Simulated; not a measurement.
# V2Cl4, PBE: a self-consistent calculation at fixed positions

Program: an electronic-structure code (development build), plane waves with its own PAW datasets. The cell is a known structure type with other elements put in, at an estimated volume. It was generated, and needn't be a real material.

## Input

Lengths are in Å, energies in eV and positions fractional. Keys for the starting density, mixing and convergence are left out.

```yaml
crystal:
  lattice:
    - [5.79155235, 0.0, 0.0]
    - [0.0, 5.79155235, 0.0]
    - [0.0, 0.0, 3.80708665]
  atoms:
    - { symbol: V, position: [0.0, 0.0, 0.0], spin: 2.0 }
    - { symbol: V, position: [0.5, 0.5, 0.5], spin: 2.0 }
    - { symbol: Cl, position: [0.304, 0.304, 0.0] }
    - { symbol: Cl, position: [0.696, 0.696, 0.0] }
    - { symbol: Cl, position: [0.804, 0.196, 0.5] }
    - { symbol: Cl, position: [0.196, 0.804, 0.5] }
kpoints:
  mp_grid: { grid: [3, 3, 5], shift: [0.5, 0.5, 0.5] }
magnetization:
  spin_polarized: true
scf:
  occupations: { method: fermi_dirac }
hamiltonian:
  pseudopotentials: { kind: paw }
  xc: pbe
basis:
  ecutwfc: 420
```

## Result

- Free energy: -10149.4775 eV per cell, -1691.5796 eV per atom (its zero depends on the PAW datasets)
- Energy extrapolated to zero smearing: -10149.4715 eV per cell
- Valence electrons: 54
- k-points at the start of the run: 9
- Spin: collinear
- Total spin moment of the cell: about 6.0 μB

Electrons near each atom are the smooth valence density's integral over a sphere (radii in Å: V 1.40, Cl 1.28). The spheres may overlap, only waves up to 11 Å⁻¹ are summed, and the values aren't ionic charges. The spin moments are the program's own, from other spheres that don't overlap.

| Atom | Electrons | Spin moment, μB |
|---|---|---|
| V 1 | 11.96 | 2.45 |
| V 2 | 11.96 | 2.45 |
| Cl 3 | 6.29 | 0.01 |
| Cl 4 | 6.29 | 0.01 |
| Cl 5 | 6.29 | 0.01 |
| Cl 6 | 6.29 | 0.01 |

Long-wave Fourier components of the smooth valence density, as the integral over the cell of the density times exp(-iG·r), in electrons:

| h k l | d, Å | Re | Im |
|---|---|---|---|
| 1 1 0 | 4.095 | 21.8 | 0.00 |
| 1 -1 0 | 4.095 | 21.8 | 0.00 |
| 0 1 1 | 3.181 | 12.3 | 0.00 |
| 0 1 -1 | 3.181 | 12.3 | 0.00 |
| 1 0 1 | 3.181 | 12.3 | 0.00 |
| 1 0 -1 | 3.181 | 12.3 | 0.00 |
| 0 2 0 | 2.896 | 6.06 | 0.00 |
| 2 0 0 | 2.896 | 6.06 | 0.00 |
| 1 1 1 | 2.788 | -11.2 | 0.00 |
| 1 1 -1 | 2.788 | -11.2 | 0.00 |
| 1 -1 1 | 2.788 | 11.2 | 0.00 |
| 1 -1 -1 | 2.788 | 11.2 | 0.00 |
| 1 2 0 | 2.590 | 6.53 | 0.00 |
| 1 -2 0 | 2.590 | -6.53 | 0.00 |

This state isn't known to be the ground state.
